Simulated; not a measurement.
# Hf4Au2, a composed functional: a self-consistent calculation at fixed positions

Program: an electronic-structure code (development build), plane waves with its own PAW datasets. The cell is strained, with displaced atoms. It was generated, and needn't be a real material.

## Input

Lengths are in Å, energies in eV and positions fractional. Keys for the starting density, mixing and convergence are left out.

```yaml
crystal:
  lattice:
    - [0.012533, 6.594065, 0.018378]
    - [3.328836, 0.006266, 0.004811]
    - [1.658911, 1.635146, -5.923128]
  atoms:
    - { symbol: Hf, position: [0.162298, 0.334115, 0.336487] }
    - { symbol: Hf, position: [0.663476, 0.31501, 0.329527] }
    - { symbol: Hf, position: [0.322952, 0.658064, 0.68042] }
    - { symbol: Hf, position: [0.824231, 0.63972, 0.691294] }
    - { symbol: Au, position: [0.011169, 0.017617, 0.000367] }
    - { symbol: Au, position: [0.496353, 0.945234, 0.998686] }
kpoints:
  mp_grid: { grid: [3, 6, 3], shift: [0.0, 0.0, 0.5] }
magnetization:
  spin_polarized: false
scf:
  occupations: { method: cold, width: 0.2857 }
  lower_state_search: "off"
hamiltonian:
  pseudopotentials: { kind: paw }
  xc: { exchange: rpbe, correlation: vwn5 }
basis:
  ecutwfc: 420
```

## Result

- Free energy: -89790.6949 eV per cell, -14965.1158 eV per atom (its zero depends on the PAW datasets)
- Energy extrapolated to zero smearing: -89790.7024 eV per cell
- Valence electrons: 142
- k-points at the start of the run: 28
- Spin: not polarised

Electrons near each atom are the smooth valence density's integral over a sphere (radii in Å: Hf 1.40, Au 1.40). The spheres may overlap, only waves up to 11 Å⁻¹ are summed, and the values aren't ionic charges.

| Atom | Electrons |
|---|---|
| Hf 1 | 23.90 |
| Hf 2 | 23.86 |
| Hf 3 | 23.92 |
| Hf 4 | 23.89 |
| Au 5 | 17.97 |
| Au 6 | 17.96 |

Long-wave Fourier components of the smooth valence density, as its integral over the cell times exp(-iG·r), in electrons:

| h k l | d, Å | Re | Im |
|---|---|---|---|
| 1 0 0 | 6.362 | 0.28 | -1.58 |
| 0 0 1 | 5.930 | -7.94 | 2.54 |
| 1 0 1 | 5.050 | 0.04 | 0.85 |
| 1 0 -1 | 3.861 | -0.01 | 0.12 |
| 0 1 0 | 3.207 | -13.6 | -0.30 |
| 0 1 1 | 3.203 | -14.1 | 1.87 |
| 2 0 0 | 3.181 | -13.6 | -4.42 |
| 2 0 1 | 3.172 | -12.8 | -2.05 |
| 1 0 2 | 3.007 | -1.16 | -2.85 |
| 0 0 2 | 2.965 | -17.6 | 5.06 |
| 1 1 1 | 2.951 | 3.60 | -7.15 |
| 1 -1 0 | 2.944 | -3.14 | 4.36 |
| 1 1 0 | 2.790 | 0.70 | -5.84 |
| 1 -1 -1 | 2.778 | 0.44 | 2.15 |

This state isn't known to be the ground state.
